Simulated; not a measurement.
# CmO2, PBE: a self-consistent calculation at fixed positions

Program: an electronic-structure code (development build), plane waves with its own PAW datasets. The cell is strained, with displaced atoms. It was generated, and needn't be a real material.

## Input

Lengths are in Å, energies in eV and positions fractional. Keys for the starting density, mixing and convergence are left out.

```yaml
crystal:
  lattice:
    - [-0.002687, 2.754952, 2.759336]
    - [2.758274, -0.008032, 2.764681]
    - [2.76188, 2.763903, -0.011639]
  atoms:
    - { symbol: Cm, position: [0.021991, 0.001763, 0.974722] }
    - { symbol: O, position: [0.250781, 0.251248, 0.251372] }
    - { symbol: O, position: [0.718114, 0.753988, 0.759426] }
kpoints:
  mp_grid: { grid: [6, 6, 6], shift: [0.0, 0.0, 0.0] }
magnetization:
  spin_polarized: false
scf:
  occupations: { method: fermi_dirac }
  lower_state_search: "off"
hamiltonian:
  pseudopotentials: { kind: paw }
  xc: pbe
basis:
  ecutwfc: 420
```

## Result

- Free energy: -17328.7936 eV per cell, -5776.2645 eV per atom (its zero depends on the PAW datasets)
- Energy extrapolated to zero smearing: -17328.5636 eV per cell
- Valence electrons: 30
- k-points at the start of the run: 112
- Spin: not polarised

Electrons near each atom are the smooth valence density's integral over a sphere (radii in Å: Cm 1.40, O 0.95). The spheres may overlap, only waves up to 11 Å⁻¹ are summed, and the values aren't ionic charges.

| Atom | Electrons |
|---|---|
| Cm 1 | 15.44 |
| O 2 | 5.60 |
| O 3 | 5.61 |

Long-wave Fourier components of the smooth valence density, as the integral over the cell of the density times exp(-iG·r), in electrons:

| h k l | d, Å | Re | Im |
|---|---|---|---|
| 0 0 1 | 3.201 | 10.3 | 1.60 |
| 0 1 0 | 3.196 | 10.3 | -0.12 |
| 1 0 0 | 3.187 | 9.10 | -1.49 |
| 1 1 1 | 3.183 | 10.8 | 0.13 |
| 1 1 0 | 2.768 | 0.22 | -2.01 |
| 1 0 1 | 2.763 | 0.28 | -0.36 |
| 0 1 1 | 2.761 | 0.16 | 1.73 |
| 0 1 -1 | 1.962 | 11.0 | -0.78 |
| 1 0 -1 | 1.957 | 10.7 | -0.76 |
| 1 1 2 | 1.954 | 10.9 | 0.94 |
| 1 -1 0 | 1.953 | 10.8 | 0.01 |
| 1 2 1 | 1.953 | 10.9 | 0.17 |
| 2 1 1 | 1.950 | 10.7 | 0.17 |
| 1 1 -1 | 1.672 | 2.94 | -1.16 |

This state isn't known to be the ground state. Spin polarisation was switched off, and a magnetic state may lie much lower.
